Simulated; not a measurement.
# SnHfRh, PBE: a self-consistent calculation at fixed positions

Program: an electronic-structure code (development build), plane waves with its own PAW datasets. The cell is a known structure type with other elements put in, then strained and with its atoms displaced. It was generated, and needn't be a real material.

## Input

Lengths are in Å, energies in eV and positions fractional. Keys for the starting density, mixing and convergence are left out.

```yaml
crystal:
  lattice:
    - [0.011044, 3.161106, 3.158397]
    - [3.159987, 0.016673, 3.152769]
    - [3.177702, 3.173193, -0.001042]
  atoms:
    - { symbol: Sn, position: [0.512217, 0.494284, 0.494529] }
    - { symbol: Hf, position: [0.017848, 0.997705, 0.015016] }
    - { symbol: Rh, position: [0.250602, 0.275387, 0.234572] }
kpoints:
  mp_grid: { grid: [5, 5, 5], shift: [0.0, 0.0, 0.0] }
magnetization:
  spin_polarized: false
scf:
  occupations: { method: fermi_dirac }
  lower_state_search: "off"
hamiltonian:
  pseudopotentials: { kind: paw }
  xc: pbe
basis:
  ecutwfc: 420
```

## Result

- Free energy: -28150.4355 eV per cell, -9383.4785 eV per atom (its zero depends on the PAW datasets)
- Energy extrapolated to zero smearing: -28150.3833 eV per cell
- Valence electrons: 57
- k-points at the start of the run: 63
- Spin: not polarised

Electrons near each atom are the smooth valence density's integral over a sphere (radii in Å: Sn 1.40, Hf 1.40, Rh 1.40). The spheres may overlap, only waves up to 11 Å⁻¹ are summed, and the values aren't ionic charges.

| Atom | Electrons |
|---|---|
| Sn 1 | 12.45 |
| Hf 2 | 23.95 |
| Rh 3 | 16.56 |

Long-wave Fourier components of the smooth valence density, as its integral over the cell times exp(-iG·r), in electrons:

| h k l | d, Å | Re | Im |
|---|---|---|---|
| 0 0 1 | 3.660 | 11.1 | -14.5 |
| 1 1 1 | 3.658 | 10.4 | 8.72 |
| 1 0 0 | 3.641 | 9.78 | -13.8 |
| 0 1 0 | 3.633 | 7.91 | -12.2 |
| 0 1 1 | 3.163 | 15.2 | -0.13 |
| 1 0 1 | 3.159 | 14.9 | -5.09 |
| 1 1 0 | 3.156 | 15.3 | -0.27 |
| 1 1 2 | 2.245 | 27.0 | -3.48 |
| 1 0 -1 | 2.237 | 27.4 | -1.69 |
| 2 1 1 | 2.234 | 26.7 | -5.14 |
| 1 2 1 | 2.232 | 26.9 | -3.97 |
| 0 1 -1 | 2.231 | 27.1 | -0.47 |
| 1 -1 0 | 2.225 | 27.1 | -1.19 |
| 0 1 2 | 1.913 | 6.29 | 3.57 |

This state isn't known to be the ground state.
